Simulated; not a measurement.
# Tl2Ba3Cl2O4, r2SCAN: a self-consistent calculation at fixed positions

Program: an electronic-structure code (development build), plane waves with its own PAW datasets. The cell is a crystal's, with a point defect. It was generated, and needn't be a real material.

## Input

Lengths are in Å, energies in eV and positions fractional. Keys for the starting density, mixing and convergence are left out.

```yaml
crystal:
  lattice:
    - [-0.004859, 4.345572, 0.021933]
    - [4.335492, -0.004859, -0.021462]
    - [2.227896, 2.106404, -12.660954]
  atoms:
    - { symbol: Tl, position: [0.583277, 0.568895, 0.832196] }
    - { symbol: Tl, position: [0.414044, 0.422287, 0.165673] }
    - { symbol: Ba, position: [0.002841, 0.010338, 0.001746] }
    - { symbol: Ba, position: [0.163281, 0.161662, 0.664639] }
    - { symbol: Ba, position: [0.836229, 0.82794, 0.330217] }
    - { symbol: Cl, position: [0.708085, 0.714105, 0.579803] }
    - { symbol: Cl, position: [0.291461, 0.290524, 0.419182] }
    - { symbol: O, position: [0.481995, 0.50843, 0.997663] }
    - { symbol: O, position: [0.094739, 0.574614, 0.823032] }
    - { symbol: O, position: [0.397771, 0.890679, 0.178766] }
    - { symbol: O, position: [0.908076, 0.412228, 0.18461] }
kpoints:
  mp_grid: { grid: [4, 4, 2], shift: [0.0, 0.5, 0.0] }
magnetization:
  spin_polarized: false
scf:
  occupations: { method: gaussian, width: 0.0611 }
  lower_state_search: "off"
hamiltonian:
  pseudopotentials: { kind: paw }
  xc: r2scan
total_charge: 2
basis:
  ecutwfc: 500
```

## Result

- Free energy: -45279.3363 eV per cell, -4116.3033 eV per atom (its zero depends on the PAW datasets)
- Energy extrapolated to zero smearing: -45279.3305 eV per cell
- Valence electrons: 92
- k-points at the start of the run: 16
- Spin: not polarised

Electrons near each atom are the smooth valence density's integral over a sphere (radii in Å: Tl 1.40, Ba 1.40, Cl 1.28, O 0.95). The spheres may overlap, only waves up to 11 Å⁻¹ are summed, and the values aren't ionic charges.

| Atom | Electrons |
|---|---|
| Tl 1 | 11.32 |
| Tl 2 | 11.35 |
| Ba 3 | 7.24 |
| Ba 4 | 7.26 |
| Ba 5 | 7.28 |
| Cl 6 | 6.16 |
| Cl 7 | 6.19 |
| O 8 | 5.61 |
| O 9 | 5.55 |
| O 10 | 5.57 |
| O 11 | 5.56 |

Long-wave Fourier components of the smooth valence density, as its integral over the cell times exp(-iG·r), in electrons:

| h k l | d, Å | Re | Im |
|---|---|---|---|
| 0 0 1 | 12.660 | 14.1 | -5.75 |
| 0 0 2 | 6.330 | -9.65 | -4.47 |
| 1 0 0 | 4.290 | -7.58 | -4.10 |
| 0 1 1 | 4.280 | -15.9 | -3.02 |
| 1 0 1 | 4.276 | -8.13 | 1.18 |
| 0 1 0 | 4.266 | -18.3 | 2.83 |
| 0 0 3 | 4.220 | -12.2 | 2.10 |
| 1 0 -1 | 3.879 | -4.03 | -5.46 |
| 0 1 2 | 3.872 | -0.43 | -6.37 |
| 1 0 2 | 3.848 | -4.83 | 3.96 |
| 0 1 -1 | 3.841 | -5.22 | 5.08 |
| 1 0 -2 | 3.314 | 3.84 | -2.19 |
| 0 1 3 | 3.309 | 13.9 | -1.65 |
| 1 0 3 | 3.281 | 3.84 | 2.26 |

This state isn't known to be the ground state.
